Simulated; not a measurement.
# As4Th2, r2SCAN: a self-consistent calculation at fixed positions

Program: an electronic-structure code (development build), plane waves with its own PAW datasets. The cell is a known structure type with other elements put in, at an estimated volume, with no exact symmetry. It was generated, and needn't be a real material.

## Input

Lengths are in Å, energies in eV and positions fractional. Keys for the starting density, mixing and convergence are left out.

```yaml
crystal:
  lattice:
    - [4.14423631, -0.02662908, 0.02360697]
    - [-0.02662908, 4.00785852, -0.04036215]
    - [0.04954122, -0.08470636, 8.63302534]
  atoms:
    - { symbol: As, position: [0.004511, 0.007088, 0.993063] }
    - { symbol: As, position: [0.492859, 0.491102, 0.007734] }
    - { symbol: As, position: [0.484266, 0.007719, 0.637636] }
    - { symbol: As, position: [0.019992, 0.495693, 0.357083] }
    - { symbol: Th, position: [0.508283, 0.003385, 0.284334] }
    - { symbol: Th, position: [0.987463, 0.498964, 0.721518] }
kpoints:
  mp_grid: { grid: [4, 5, 2], shift: [0.0, 0.0, 0.5] }
magnetization:
  spin_polarized: false
scf:
  occupations: { method: fermi_dirac }
  lower_state_search: "off"
hamiltonian:
  pseudopotentials: { kind: paw }
  xc: r2scan
basis:
  ecutwfc: 500
```

## Result

- Free energy: -45954.5158 eV per cell, -7659.0860 eV per atom (its zero depends on the PAW datasets)
- Energy extrapolated to zero smearing: -45954.4651 eV per cell
- Valence electrons: 84
- k-points at the start of the run: 20
- Spin: not polarised

Electrons near each atom are the smooth valence density's integral over a sphere (radii in Å: As 1.40, Th 1.40). The spheres may overlap, only waves up to 11 Å⁻¹ are summed, and the values aren't ionic charges.

| Atom | Electrons |
|---|---|
| As 1 | 14.01 |
| As 2 | 14.00 |
| As 3 | 14.30 |
| As 4 | 14.31 |
| Th 5 | 8.53 |
| Th 6 | 8.52 |

Long-wave Fourier components of the smooth valence density, as its integral over the cell times exp(-iG·r), in electrons:

| h k l | d, Å | Re | Im |
|---|---|---|---|
| 0 0 1 | 8.631 | 6.19 | -0.30 |
| 0 0 2 | 4.316 | 7.24 | 0.18 |
| 1 0 0 | 4.144 | -0.04 | -2.75 |
| 0 1 0 | 4.007 | 0.00 | -2.26 |
| 1 0 1 | 3.752 | 0.11 | -5.14 |
| 1 0 -1 | 3.719 | 0.95 | 6.57 |
| 0 1 -1 | 3.662 | -0.57 | -8.69 |
| 0 1 1 | 3.607 | -0.38 | 7.71 |
| 1 0 2 | 3.006 | -0.47 | 18.1 |
| 1 0 -2 | 2.972 | -0.98 | -19.4 |
| 0 1 -2 | 2.966 | 0.98 | 14.3 |
| 0 1 2 | 2.908 | 0.55 | -15.7 |
| 1 -1 0 | 2.899 | -6.87 | -0.04 |
| 0 0 3 | 2.877 | 40.3 | 0.51 |

This state isn't known to be the ground state.
